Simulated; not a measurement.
# F2SPr2, a composed functional: a self-consistent calculation at fixed positions

Program: an electronic-structure code (development build), plane waves with its own PAW datasets. The cell is a crystal's, with a point defect. It was generated, and needn't be a real material.

## Input

Lengths are in Å, energies in eV and positions fractional. Keys for the starting density, mixing and convergence are left out.

```yaml
crystal:
  lattice:
    - [3.853713, 0.064056, -0.020115]
    - [0.064056, 3.892455, 0.010379]
    - [-0.035163, 0.018143, 6.448356]
  atoms:
    - { symbol: F, position: [0.743858, 0.259462, 0.987165] }
    - { symbol: F, position: [0.232842, 0.738646, 0.005666] }
    - { symbol: S, position: [0.244391, 0.26219, 0.657005] }
    - { symbol: Pr, position: [0.24787, 0.25654, 0.231717] }
    - { symbol: Pr, position: [0.748648, 0.761826, 0.768705] }
kpoints:
  mp_grid: { grid: [5, 5, 3], shift: [0.5, 0.5, 0.5] }
magnetization:
  spin_polarized: false
scf:
  occupations: { method: fermi_dirac }
  lower_state_search: "off"
hamiltonian:
  pseudopotentials: { kind: paw }
  xc: { exchange: { pbe: 0.45, rpw86: 0.55 }, correlation: vwn5 }
basis:
  ecutwfc: 420
```

## Result

- Free energy: -16646.6454 eV per cell, -3329.3291 eV per atom (its zero depends on the PAW datasets)
- Energy extrapolated to zero smearing: -16646.1901 eV per cell
- Valence electrons: 46
- k-points at the start of the run: 38
- Spin: not polarised

Electrons near each atom are the smooth valence density's integral over a sphere (radii in Å: F 0.96, S 1.32, Pr 1.40). The spheres may overlap, only waves up to 11 Å⁻¹ are summed, and the values aren't ionic charges.

| Atom | Electrons |
|---|---|
| F 1 | 6.79 |
| F 2 | 6.79 |
| S 3 | 5.60 |
| Pr 4 | 10.45 |
| Pr 5 | 10.49 |

Long-wave Fourier components of the smooth valence density, as its integral over the cell times exp(-iG·r), in electrons:

| h k l | d, Å | Re | Im |
|---|---|---|---|
| 0 0 1 | 6.448 | 12.7 | 4.57 |
| 0 1 0 | 3.891 | -0.83 | -3.81 |
| 1 0 0 | 3.852 | 0.59 | -3.71 |
| 0 1 1 | 3.340 | -10.1 | 2.31 |
| 0 1 -1 | 3.323 | 8.82 | 1.26 |
| 1 0 -1 | 3.323 | 11.1 | 1.87 |
| 1 0 1 | 3.291 | -10.3 | 1.68 |
| 0 0 2 | 3.224 | -2.13 | -2.20 |
| 1 1 0 | 2.784 | -2.19 | 1.40 |
| 1 -1 0 | 2.693 | 1.62 | 0.22 |
| 1 1 -1 | 2.559 | 10.2 | 2.14 |
| 1 1 1 | 2.552 | 9.83 | -0.54 |
| 1 -1 -1 | 2.495 | -9.62 | -1.93 |
| 0 1 2 | 2.490 | -3.27 | 0.96 |

This state isn't known to be the ground state.
